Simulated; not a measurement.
# Fe10B4P2, PBE: a self-consistent calculation at fixed positions

Program: an electronic-structure code (development build), plane waves with its own PAW datasets. The cell is a crystal's, with a point defect. It was generated, and needn't be a real material.

## Input

Lengths are in Å, energies in eV and positions fractional. Keys for the starting density, mixing and convergence are left out.

```yaml
crystal:
  lattice:
    - [-0.008596, 5.359578, -0.001012]
    - [5.380815, -0.008596, 0.002716]
    - [2.68355, 2.676444, -5.090645]
  atoms:
    - { symbol: Fe, position: [0.857296, 0.374472, 0.009338], spin: 4.0 }
    - { symbol: B, position: [0.368358, 0.126364, 0.996032] }
    - { symbol: B, position: [0.13307, 0.627678, 0.007561] }
    - { symbol: B, position: [0.613765, 0.862828, 0.004059] }
    - { symbol: P, position: [0.251042, 0.253759, 0.497757] }
    - { symbol: P, position: [0.7422, 0.749685, 0.501244] }
    - { symbol: Fe, position: [0.008963, 0.000349, 0.00589], spin: -4.0 }
    - { symbol: Fe, position: [0.489747, 0.499787, 0.999362], spin: 4.0 }
    - { symbol: Fe, position: [0.8028, 0.291505, 0.726789], spin: -4.0 }
    - { symbol: Fe, position: [0.308575, 0.466804, 0.725432], spin: 4.0 }
    - { symbol: Fe, position: [0.466838, 0.973038, 0.718733], spin: -4.0 }
    - { symbol: B, position: [0.97433, 0.811427, 0.709525] }
    - { symbol: Fe, position: [0.712719, 0.530767, 0.273499], spin: 4.0 }
    - { symbol: Fe, position: [0.186389, 0.684603, 0.278202], spin: -4.0 }
    - { symbol: Fe, position: [0.034824, 0.19433, 0.271187], spin: 4.0 }
    - { symbol: Fe, position: [0.522371, 0.021848, 0.279093], spin: -4.0 }
kpoints:
  mp_grid: { grid: [4, 4, 4], shift: [0.5, 0.0, 0.0] }
magnetization:
  spin_polarized: true
scf:
  occupations: { method: fermi_dirac }
hamiltonian:
  pseudopotentials: { kind: paw }
  xc: pbe
basis:
  ecutwfc: 420
```

## Result

- Free energy: -46938.7645 eV per cell, -2933.6728 eV per atom (its zero depends on the PAW datasets)
- Energy extrapolated to zero smearing: -46938.5174 eV per cell
- Valence electrons: 182
- k-points at the start of the run: 32
- Spin: collinear
- Total spin moment of the cell: about -11.3 μB

Electrons near each atom are the smooth valence density's integral over a sphere (radii in Å: Fe 1.40, B 1.15, P 1.39). The spheres may overlap, only waves up to 11 Å⁻¹ are summed, and the values aren't ionic charges. The spin moments are the program's own, from other spheres that don't overlap.

| Atom | Electrons | Spin moment, μB |
|---|---|---|
| Fe 1 | 17.86 | -0.55 |
| B 2 | 3.43 | 0.06 |
| B 3 | 3.48 | 0.06 |
| B 4 | 3.23 | 0.06 |
| P 5 | 5.46 | 0.04 |
| P 6 | 5.48 | 0.04 |
| Fe 7 | 16.91 | -0.73 |
| Fe 8 | 17.01 | -0.96 |
| Fe 9 | 16.52 | -1.41 |
| Fe 10 | 16.57 | -1.22 |
| Fe 11 | 16.52 | -1.37 |
| B 12 | 2.55 | -0.02 |
| Fe 13 | 16.72 | -1.33 |
| Fe 14 | 16.60 | -1.18 |
| Fe 15 | 16.67 | -1.19 |
| Fe 16 | 16.61 | -1.30 |

Long-wave Fourier components of the smooth valence density, as its integral over the cell times exp(-iG·r), in electrons:

| h k l | d, Å | Re | Im |
|---|---|---|---|
| 0 0 1 | 5.091 | 25.7 | -13.2 |
| 0 1 0 | 4.759 | -11.8 | -19.7 |
| 0 1 1 | 4.755 | 3.11 | -9.30 |
| 1 0 1 | 4.744 | 12.1 | -6.74 |
| 1 0 0 | 4.742 | -3.13 | 4.61 |
| 1 -1 0 | 3.803 | -14.9 | 7.97 |
| 1 1 1 | 3.791 | 13.7 | -8.25 |
| 1 -1 1 | 3.049 | 2.55 | -5.90 |
| 1 -1 -1 | 3.046 | 21.5 | 1.43 |
| 1 1 0 | 3.042 | 17.8 | -19.8 |
| 1 1 2 | 3.040 | 19.4 | -1.78 |
| 0 1 -1 | 2.872 | -17.3 | -4.35 |
| 0 1 2 | 2.869 | -7.88 | 2.84 |
| 1 0 2 | 2.868 | 14.1 | 9.79 |

This state isn't known to be the ground state.
